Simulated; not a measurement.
# FeHf2, PBE with spin-orbit coupling: a self-consistent calculation at fixed positions

Program: an electronic-structure code (development build), plane waves with its own PAW datasets. The cell is a known structure type with other elements put in, at an estimated volume. It was generated, and needn't be a real material.

## Input

Lengths are in Å, energies in eV and positions fractional. Keys for the starting density, mixing and convergence are left out.

```yaml
crystal:
  lattice:
    - [0.0, 3.24223698, 0.0]
    - [3.24223698, 0.0, 0.0]
    - [1.621119, 1.621119, -5.51559295]
  atoms:
    - { symbol: Fe, position: [0.0, 0.0, 0.0], spin: 4, spin_axis: [0.2714, 0.2714, -0.92341] }
    - { symbol: Hf, position: [0.33, 0.33, 0.34] }
    - { symbol: Hf, position: [0.67, 0.67, 0.66] }
kpoints:
  mp_grid: { grid: [6, 6, 3], shift: [0.5, 0.5, 0.0] }
magnetization:
  noncollinear: true
  spin_orbit: true
scf:
  occupations: { method: fermi_dirac }
hamiltonian:
  pseudopotentials: { kind: paw_fr }
  xc: pbe
basis:
  ecutwfc: 420
```

## Result

- Free energy: -35960.1838 eV per cell, -11986.7279 eV per atom (its zero depends on the PAW datasets)
- Energy extrapolated to zero smearing: -35960.1043 eV per cell
- Valence electrons: 68
- k-points at the start of the run: 33
- Spin: spinor wavefunctions
- Total spin moment of the cell: about (0.0, 0.0, -2.1) μB

Electrons near each atom are the smooth valence density's integral over a sphere (radii in Å: Fe 1.40, Hf 1.40). The spheres may overlap, only waves up to 11 Å⁻¹ are summed, and the values aren't ionic charges. The spin moments are the program's own, under a smooth weight round each atom that overlaps its neighbours', so an atom can show some of a neighbour's spin and they needn't add up to the total.

| Atom | Electrons | Spin moment (x, y, z), μB |
|---|---|---|
| Fe 1 | 15.34 | 0.00, 0.00, -2.26 |
| Hf 2 | 24.10 | 0.00, 0.00, 0.07 |
| Hf 3 | 24.10 | 0.00, 0.00, 0.07 |

Long-wave Fourier components of the smooth valence density, as the integral over the cell of the density times exp(-iG·r), in electrons:

| h k l | d, Å | Re | Im |
|---|---|---|---|
| 0 0 1 | 5.516 | -10.0 | 0.00 |
| 0 1 1 | 3.111 | -5.46 | 0.00 |
| 1 0 1 | 3.111 | -5.46 | 0.00 |
| 0 1 0 | 3.111 | -5.46 | 0.00 |
| 1 0 0 | 3.111 | -5.46 | 0.00 |
| 0 0 2 | 2.758 | -3.06 | 0.00 |
| 0 1 2 | 2.432 | 39.4 | 0.00 |
| 1 0 2 | 2.432 | 39.4 | 0.00 |
| 0 1 -1 | 2.432 | 39.4 | 0.00 |
| 1 0 -1 | 2.432 | 39.4 | 0.00 |
| 1 -1 0 | 2.293 | 37.4 | 0.00 |
| 1 1 1 | 2.293 | 37.4 | 0.00 |
| 1 1 2 | 2.117 | -4.98 | 0.00 |
| 1 -1 1 | 2.117 | -4.99 | 0.00 |

This state isn't known to be the ground state.
